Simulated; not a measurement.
# O4Ni2Na2, a composed functional: a self-consistent calculation at fixed positions

Program: an electronic-structure code (development build), plane waves with its own PAW datasets. The cell is strained, with displaced atoms. It was generated, and needn't be a real material.

## Input

Lengths are in Å, energies in eV and positions fractional. Keys for the starting density, mixing and convergence are left out.

```yaml
crystal:
  lattice:
    - [2.776227, 4.419707, 0.00126]
    - [2.775946, -1.473061, 0.015266]
    - [-0.75999, -1.460406, -5.37807]
  atoms:
    - { symbol: O, position: [0.237384, 0.517684, 0.212332] }
    - { symbol: O, position: [0.712272, 0.044949, 0.210043] }
    - { symbol: O, position: [0.243864, 0.026045, 0.798461] }
    - { symbol: O, position: [0.758495, 0.459075, 0.800969] }
    - { symbol: Ni, position: [0.999478, 0.990302, 0.980262] }
    - { symbol: Ni, position: [0.510908, 0.468009, 0.999222] }
    - { symbol: Na, position: [0.487802, 0.006832, 0.532925] }
    - { symbol: Na, position: [0.986591, 0.5347, 0.495251] }
kpoints:
  mp_grid: { grid: [4, 6, 4], shift: [0.0, 0.0, 0.5] }
magnetization:
  spin_polarized: false
scf:
  occupations: { method: fermi_dirac }
  lower_state_search: "off"
hamiltonian:
  pseudopotentials: { kind: paw }
  xc: { exchange: { b88: 0.8, slater: 0.2 }, correlation: pbesol }
basis:
  ecutwfc: 420
```

## Result

- Free energy: -16891.5132 eV per cell, -2111.4392 eV per atom (its zero depends on the PAW datasets)
- Energy extrapolated to zero smearing: -16891.3831 eV per cell
- Valence electrons: 78
- k-points at the start of the run: 48
- Spin: not polarised

Electrons near each atom are the smooth valence density's integral over a sphere (radii in Å: O 0.95, Ni 1.38, Na 1.40). The spheres may overlap, only waves up to 11 Å⁻¹ are summed, and the values aren't ionic charges.

| Atom | Electrons |
|---|---|
| O 1 | 5.51 |
| O 2 | 5.56 |
| O 3 | 5.59 |
| O 4 | 5.60 |
| Ni 5 | 17.84 |
| Ni 6 | 17.91 |
| Na 7 | 8.51 |
| Na 8 | 8.47 |

Long-wave Fourier components of the smooth valence density, as its integral over the cell times exp(-iG·r), in electrons:

| h k l | d, Å | Re | Im |
|---|---|---|---|
| 0 0 1 | 5.378 | 22.6 | 3.22 |
| 1 0 0 | 4.978 | -0.31 | 1.04 |
| 1 0 -1 | 4.341 | -0.28 | -0.17 |
| 1 0 1 | 3.214 | -0.24 | 2.19 |
| 0 1 0 | 3.134 | 0.36 | -3.43 |
| 1 1 0 | 2.747 | 13.5 | 3.24 |
| 0 1 1 | 2.731 | 1.11 | -0.34 |
| 1 0 -2 | 2.722 | 0.71 | -5.27 |
| 0 0 2 | 2.689 | 23.2 | 2.04 |
| 0 1 -1 | 2.684 | -0.86 | -6.79 |
| 1 1 -1 | 2.603 | 22.1 | 0.82 |
| 1 -1 0 | 2.566 | 9.11 | -6.95 |
| 2 0 -1 | 2.562 | 10.9 | -6.47 |
| 2 0 0 | 2.489 | 21.5 | -1.89 |

This state isn't known to be the ground state.
